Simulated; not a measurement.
# NC2H3, a composed functional: a self-consistent calculation at fixed positions

Program: an electronic-structure code (development build), plane waves with its own PAW datasets. The system is an isolated atom, molecule or cluster in a periodic box.

## Input

Lengths are in Å, energies in eV and positions fractional. Keys for the starting density, mixing and convergence are left out.

```yaml
crystal:
  lattice:
    - [13.045621, 0.0, 0.0]
    - [0.0, 13.095548, 0.0]
    - [0.0, 0.0, 13.806503]
  atoms:
    - { symbol: "N", position: [0.576794449, 0.578407918, 0.600117466] }
    - { symbol: C, position: [0.536114078, 0.531603623, 0.53148255] }
    - { symbol: C, position: [0.481218357, 0.472165761, 0.448310347] }
    - { symbol: H, position: [0.539205841, 0.421592082, 0.421081996] }
    - { symbol: H, position: [0.423205551, 0.430415448, 0.487473195] }
    - { symbol: H, position: [0.452162649, 0.520871329, 0.399882534] }
kpoints:
  mp_grid: { grid: [1, 1, 1], shift: [0.0, 0.0, 0.0] }
magnetization:
  spin_polarized: false
scf:
  occupations: { method: gaussian, width: 0.0108 }
  lower_state_search: "off"
hamiltonian:
  pseudopotentials: { kind: paw }
  xc: { exchange: { b88: 0.53, slater: 0.47 }, correlation: lda }
basis:
  ecutwfc: 420
```

## Result

- Free energy: -931.1833 eV per cell, -155.1972 eV per atom (its zero depends on the PAW datasets)
- Energy extrapolated to zero smearing: -931.1833 eV per cell
- Valence electrons: 16
- k-points at the start of the run: 1
- Spin: not polarised

Electrons near each atom are the smooth valence density's integral over a sphere (radii in Å: N 1.02, C 1.06, H 0.66). The spheres may overlap, only waves up to 11 Å⁻¹ are summed, and the values aren't ionic charges.

| Atom | Electrons |
|---|---|
| N 1 | 5.00 |
| C 2 | 4.44 |
| C 3 | 4.67 |
| H 4 | 0.88 |
| H 5 | 0.88 |
| H 6 | 0.99 |

Long-wave Fourier components of the smooth valence density, as its integral over the cell times exp(-iG·r), in electrons:

| h k l | d, Å | Re | Im |
|---|---|---|---|
| 0 0 1 | 13.806 | -14.0 | 1.53 |
| 0 1 0 | 13.095 | -14.6 | 1.83 |
| 1 0 0 | 13.046 | -14.7 | 2.34 |
| 0 1 1 | 9.501 | 10.9 | -2.56 |
| 0 1 -1 | 9.501 | 14.8 | -0.18 |
| 1 0 1 | 9.482 | 11.1 | -3.02 |
| 1 0 -1 | 9.482 | 14.7 | -0.68 |
| 1 1 0 | 9.242 | 12.0 | -3.52 |
| 1 -1 0 | 9.242 | 14.8 | -0.46 |
| 1 1 1 | 7.680 | -7.39 | 2.92 |
| 1 1 -1 | 7.680 | -14.0 | 2.54 |
| 1 -1 1 | 7.680 | -13.2 | 2.02 |
| 1 -1 -1 | 7.680 | -12.9 | -1.14 |
| 0 0 2 | 6.903 | 9.13 | -2.08 |

This state isn't known to be the ground state.
